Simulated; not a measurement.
# Tl8F6Na, PBE: a self-consistent calculation at fixed positions

Program: an electronic-structure code (development build), plane waves with its own PAW datasets. The system is an isolated atom, molecule or cluster in a periodic box.

## Input

Lengths are in Å, energies in eV and positions fractional. Keys for the starting density, mixing and convergence are left out.

```yaml
crystal:
  lattice:
    - [18.25105, 0.0, 0.0]
    - [0.0, 17.005525, 0.0]
    - [0.0, 0.0, 17.593525]
  atoms:
    - { symbol: Tl, position: [0.524382969, 0.330070697, 0.619326467] }
    - { symbol: Tl, position: [0.57669965, 0.462402918, 0.319039274] }
    - { symbol: Tl, position: [0.307545332, 0.534410556, 0.482466885] }
    - { symbol: F, position: [0.440793939, 0.497489742, 0.386228612] }
    - { symbol: F, position: [0.410359172, 0.428050098, 0.548653828] }
    - { symbol: F, position: [0.561442624, 0.498392648, 0.610644339] }
    - { symbol: F, position: [0.590322668, 0.571700801, 0.445272563] }
    - { symbol: F, position: [0.555938267, 0.390557156, 0.462036245] }
    - { symbol: F, position: [0.445254887, 0.608719052, 0.537348684] }
    - { symbol: Na, position: [0.499672788, 0.502721029, 0.500374249] }
    - { symbol: Tl, position: [0.413812291, 0.331575764, 0.415242174] }
    - { symbol: Tl, position: [0.587860438, 0.66587713, 0.580247061] }
    - { symbol: Tl, position: [0.692454668, 0.464209305, 0.519649593] }
    - { symbol: Tl, position: [0.417106251, 0.535754173, 0.680960726] }
    - { symbol: Tl, position: [0.475236509, 0.669929303, 0.383269305] }
kpoints:
  mp_grid: { grid: [1, 1, 1], shift: [0.0, 0.0, 0.0] }
magnetization:
  spin_polarized: true
scf:
  occupations: { method: gaussian, width: 0.0874 }
hamiltonian:
  pseudopotentials: { kind: paw }
  xc: pbe
basis:
  ecutwfc: 420
```

## Result

- Free energy: -97889.5909 eV per cell, -6525.9727 eV per atom (its zero depends on the PAW datasets)
- Energy extrapolated to zero smearing: -97889.5533 eV per cell
- Valence electrons: 155
- k-points at the start of the run: 1
- Spin: collinear, with every site's spin moment under 0.01 μB

Electrons near each atom are the smooth valence density's integral over a sphere (radii in Å: Tl 1.40, F 0.96, Na 1.40). The spheres may overlap, only waves up to 11 Å⁻¹ are summed, and the values aren't ionic charges.

| Atom | Electrons |
|---|---|
| Tl 1 | 11.08 |
| Tl 2 | 11.08 |
| Tl 3 | 11.08 |
| F 4 | 6.61 |
| F 5 | 6.62 |
| F 6 | 6.61 |
| F 7 | 6.62 |
| F 8 | 6.61 |
| F 9 | 6.62 |
| Na 10 | 8.61 |
| Tl 11 | 11.08 |
| Tl 12 | 11.08 |
| Tl 13 | 11.08 |
| Tl 14 | 11.08 |
| Tl 15 | 11.08 |

Long-wave Fourier components of the smooth valence density, as its integral over the cell times exp(-iG·r), in electrons:

| h k l | d, Å | Re | Im |
|---|---|---|---|
| 1 0 0 | 18.251 | -125 | -0.20 |
| 0 0 1 | 17.593 | -123 | -0.35 |
| 0 1 0 | 17.006 | -121 | -0.41 |
| 1 0 1 | 12.667 | 96.4 | 0.56 |
| 1 0 -1 | 12.667 | 97.8 | -0.67 |
| 1 1 0 | 12.442 | 94.4 | 0.60 |
| 1 -1 0 | 12.442 | 95.0 | -0.20 |
| 0 1 1 | 12.227 | 94.8 | 0.16 |
| 0 1 -1 | 12.227 | 96.1 | -0.11 |
| 1 1 1 | 10.158 | -75.5 | -0.15 |
| 1 1 -1 | 10.158 | -68.0 | 0.14 |
| 1 -1 1 | 10.158 | -76.4 | -0.64 |
| 1 -1 -1 | 10.158 | -71.9 | 0.72 |
| 2 0 0 | 9.126 | 63.8 | 0.22 |

This state isn't known to be the ground state.
